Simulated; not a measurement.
# SeZn, a composed functional: a self-consistent calculation at fixed positions

Program: an electronic-structure code (development build), plane waves with its own PAW datasets. The system is an isolated atom, molecule or cluster in a periodic box.

## Input

Lengths are in Å, energies in eV and positions fractional. Keys for the starting density, mixing and convergence are left out.

```yaml
crystal:
  lattice:
    - [12.425959, 0.0, 0.0]
    - [0.0, 10.785794, 0.0]
    - [0.0, 0.0, 11.992607]
  atoms:
    - { symbol: Se, position: [0.843213, 0.918038, 0.530177] }
    - { symbol: Zn, position: [0.660475, 0.98253, 0.680346] }
kpoints:
  mp_grid: { grid: [1, 1, 1], shift: [0.0, 0.0, 0.0] }
magnetization:
  spin_polarized: false
scf:
  occupations: { method: fermi_dirac, width: 0.0514 }
  lower_state_search: "off"
hamiltonian:
  pseudopotentials: { kind: paw }
  xc: { exchange: rpbe, correlation: pbe }
basis:
  ecutwfc: 420
```

## Result

- Free energy: -8796.6574 eV per cell, -4398.3287 eV per atom (its zero depends on the PAW datasets)
- Energy extrapolated to zero smearing: -8796.5774 eV per cell
- Valence electrons: 28
- k-points at the start of the run: 1
- Spin: not polarised

Electrons near each atom are the smooth valence density's integral over a sphere (radii in Å: Se 1.40, Zn 1.40). The spheres may overlap, only waves up to 11 Å⁻¹ are summed, and the values aren't ionic charges.

| Atom | Electrons |
|---|---|
| Se 1 | 14.56 |
| Zn 2 | 10.71 |

Long-wave Fourier components of the smooth valence density, as its integral over the cell times exp(-iG·r), in electrons:

| h k l | d, Å | Re | Im |
|---|---|---|---|
| 1 0 0 | 12.426 | 2.61 | 22.9 |
| 0 0 1 | 11.993 | -20.3 | 13.3 |
| 0 1 0 | 10.786 | 24.9 | 8.92 |
| 1 0 1 | 8.629 | -16.7 | -20.3 |
| 1 0 -1 | 8.629 | 5.18 | -12.8 |
| 1 1 0 | 8.145 | -5.85 | 23.8 |
| 1 -1 0 | 8.145 | 8.70 | 16.9 |
| 0 1 1 | 8.020 | -20.1 | 4.63 |
| 0 1 -1 | 8.020 | -15.1 | -20.3 |
| 1 1 1 | 6.738 | -8.59 | -23.9 |
| 1 1 -1 | 6.738 | 12.3 | -12.1 |
| 1 -1 1 | 6.738 | -20.9 | -12.5 |
| 1 -1 -1 | 6.738 | -0.85 | -8.99 |
| 2 0 0 | 6.213 | -10.3 | 3.75 |

This state isn't known to be the ground state.
